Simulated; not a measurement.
# K3Na2F12Mo2, PBE: a self-consistent calculation at fixed positions

Program: an electronic-structure code (development build), plane waves with its own PAW datasets. The cell is a crystal's, with a point defect. It was generated, and needn't be a real material.

## Input

Lengths are in Å, energies in eV and positions fractional. Keys for the starting density, mixing and convergence are left out.

```yaml
crystal:
  lattice:
    - [-4.217133, 8.479191, 4.221326]
    - [4.125445, 0.011756, 4.106125]
    - [4.17787, 4.240298, -0.040668]
  atoms:
    - { symbol: K, position: [0.130602, 0.378324, 0.247846], spin: 0.0 }
    - { symbol: K, position: [0.627917, 0.878719, 0.248397], spin: 0.0 }
    - { symbol: K, position: [0.375374, 0.133653, 0.747073], spin: 0.0 }
    - { symbol: Na, position: [0.250765, 0.751327, 0.493253], spin: 0.0 }
    - { symbol: Na, position: [0.751647, 0.256533, 0.496967], spin: 0.0 }
    - { symbol: F, position: [0.374205, 0.624916, 0.244252], spin: 0.0 }
    - { symbol: F, position: [0.882582, 0.119094, 0.247795], spin: 0.0 }
    - { symbol: F, position: [0.116866, 0.878053, 0.241129], spin: 0.0 }
    - { symbol: F, position: [0.615707, 0.379963, 0.245427], spin: 0.0 }
    - { symbol: F, position: [0.122063, 0.878314, 0.764574], spin: 0.0 }
    - { symbol: F, position: [0.622248, 0.388791, 0.747532], spin: 0.0 }
    - { symbol: F, position: [0.38144, 0.624297, 0.757359], spin: 0.0 }
    - { symbol: F, position: [0.877912, 0.11975, 0.763344], spin: 0.0 }
    - { symbol: F, position: [0.116972, 0.370742, 0.762364], spin: 0.0 }
    - { symbol: F, position: [0.626979, 0.867668, 0.760294], spin: 0.0 }
    - { symbol: F, position: [0.383694, 0.135524, 0.24626], spin: 0.0 }
    - { symbol: F, position: [0.882464, 0.650565, 0.234217], spin: 0.0 }
    - { symbol: Mo, position: [0.000369, 0.000803, 0.004665], spin: 2.0 }
    - { symbol: Mo, position: [0.497453, 0.498337, 0.994141], spin: 2.0 }
kpoints:
  mp_grid: { grid: [2, 4, 4], shift: [0.0, 0.0, 0.5] }
magnetization:
  spin_polarized: true
scf:
  occupations: { method: fermi_dirac }
hamiltonian:
  pseudopotentials: { kind: paw }
  xc: pbe
basis:
  ecutwfc: 420
```

## Result

- Free energy: -27215.2020 eV per cell, -1432.3791 eV per atom (its zero depends on the PAW datasets)
- Energy extrapolated to zero smearing: -27215.0799 eV per cell
- Valence electrons: 157
- k-points at the start of the run: 16
- Spin: collinear
- Total spin moment of the cell: about 5.0 μB

Electrons near each atom are the smooth valence density's integral over a sphere (radii in Å: K 1.40, Na 1.40, F 0.96, Mo 1.40). The spheres may overlap, only waves up to 11 Å⁻¹ are summed, and the values aren't ionic charges. The spin moments are the program's own, from other spheres that don't overlap.

| Atom | Electrons | Spin moment, μB |
|---|---|---|
| K 1 | 7.81 | 0.00 |
| K 2 | 7.81 | 0.00 |
| K 3 | 7.81 | 0.00 |
| Na 4 | 8.71 | 0.00 |
| Na 5 | 8.67 | 0.00 |
| F 6 | 6.73 | 0.03 |
| F 7 | 6.72 | 0.04 |
| F 8 | 6.73 | 0.04 |
| F 9 | 6.71 | 0.04 |
| F 10 | 6.72 | 0.04 |
| F 11 | 6.73 | 0.05 |
| F 12 | 6.74 | 0.05 |
| F 13 | 6.70 | 0.04 |
| F 14 | 6.72 | 0.03 |
| F 15 | 6.71 | 0.04 |
| F 16 | 6.75 | 0.05 |
| F 17 | 6.73 | 0.04 |
| Mo 18 | 12.93 | 1.20 |
| Mo 19 | 12.88 | 1.44 |

Long-wave Fourier components of the smooth valence density, as its integral over the cell times exp(-iG·r), in electrons:

| h k l | d, Å | Re | Im |
|---|---|---|---|
| 1 0 0 | 9.758 | -5.51 | -5.87 |
| 1 0 1 | 5.101 | 5.08 | -5.87 |
| 0 1 1 | 5.010 | 5.81 | 3.86 |
| 0 1 0 | 4.983 | 4.64 | -4.14 |
| 2 0 0 | 4.879 | 9.98 | -6.30 |
| 0 0 1 | 4.871 | 9.64 | -7.20 |
| 1 1 1 | 4.807 | 10.1 | 6.90 |
| 1 -1 0 | 4.789 | 10.1 | 6.71 |
| 2 0 1 | 4.237 | 40.6 | -0.50 |
| 1 -1 -1 | 4.174 | 40.3 | 0.61 |
| 1 1 0 | 4.154 | 40.5 | 1.81 |
| 1 0 -1 | 3.867 | -2.30 | 4.42 |
| 2 1 1 | 3.842 | -4.36 | 2.03 |
| 2 -1 0 | 3.836 | -4.24 | 5.65 |

This state isn't known to be the ground state.
